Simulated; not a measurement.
# Cd2P2S6, LDA with spin-orbit coupling: a self-consistent calculation at fixed positions

Program: an electronic-structure code (development build), plane waves with its own PAW datasets. The cell matches entry 2101404 of the Crystallography Open Database, at 1.020 times its volume per atom.

## Input

Lengths are in Å, energies in eV and positions fractional. Keys for the starting density, mixing and convergence are left out.

```yaml
crystal:
  lattice:
    - [3.132605, 5.425829, 0.0]
    - [-3.132605, 5.425829, 0.0]
    - [-3.132605, 1.808606, 6.539685]
  atoms:
    - { symbol: Cd, position: [0.3291, 0.3418, 0.9873] }
    - { symbol: Cd, position: [0.67128, 0.65744, 0.01394] }
    - { symbol: P, position: [0.0567, 0.8866, 0.17] }
    - { symbol: P, position: [0.9424, 0.1152, 0.8271] }
    - { symbol: S, position: [0.7651, 0.1362, 0.2603] }
    - { symbol: S, position: [0.0987, 0.5048, 0.2603] }
    - { symbol: S, position: [0.3965, 0.8384, 0.2603] }
    - { symbol: S, position: [0.2303, 0.8648, 0.7413] }
    - { symbol: S, position: [0.9049, 0.489, 0.7413] }
    - { symbol: S, position: [0.6061, 0.1636, 0.7413] }
kpoints:
  mp_grid: { grid: [4, 4, 3], shift: [0.0, 0.5, 0.5] }
magnetization:
  noncollinear: true
  spin_orbit: true
scf:
  occupations: { method: gaussian, width: 0.0838 }
hamiltonian:
  pseudopotentials: { kind: paw_fr }
  xc: lda
basis:
  ecutwfc: 420
```

## Result

- Free energy: -22914.0240 eV per cell, -2291.4024 eV per atom (its zero depends on the PAW datasets)
- Energy extrapolated to zero smearing: -22914.0240 eV per cell
- Valence electrons: 86
- k-points at the start of the run: 24
- Spin: spinor wavefunctions, with every site's spin moment under 0.01 μB

Electrons near each atom are the smooth valence density's integral over a sphere (radii in Å: Cd 1.40, P 1.39, S 1.32). The spheres may overlap, only waves up to 11 Å⁻¹ are summed, and the values aren't ionic charges.

| Atom | Electrons |
|---|---|
| Cd 1 | 18.66 |
| Cd 2 | 18.65 |
| P 3 | 5.33 |
| P 4 | 5.47 |
| S 5 | 5.34 |
| S 6 | 5.34 |
| S 7 | 5.34 |
| S 8 | 5.38 |
| S 9 | 5.38 |
| S 10 | 5.38 |

Long-wave Fourier components of the smooth valence density, as its integral over the cell times exp(-iG·r), in electrons:

| h k l | d, Å | Re | Im |
|---|---|---|---|
| 0 0 1 | 6.540 | 37.9 | -0.10 |
| 0 1 1 | 5.229 | -8.68 | 0.04 |
| 1 0 0 | 5.229 | -8.68 | 0.03 |
| 1 1 0 | 5.229 | -8.68 | -0.03 |
| 0 1 0 | 4.748 | -11.9 | -0.29 |
| 1 0 -1 | 4.748 | -11.9 | -0.30 |
| 1 1 1 | 4.748 | -11.9 | 0.30 |
| 1 1 -1 | 3.639 | -12.7 | -0.26 |
| 0 1 2 | 3.639 | -12.7 | 0.26 |
| 1 0 1 | 3.639 | -12.7 | 0.26 |
| 0 0 2 | 3.270 | 8.37 | -0.08 |
| 0 1 -1 | 3.179 | -18.8 | -0.10 |
| 1 0 -2 | 3.179 | -18.8 | -0.10 |
| 1 1 2 | 3.179 | -18.8 | 0.10 |

This state isn't known to be the ground state.
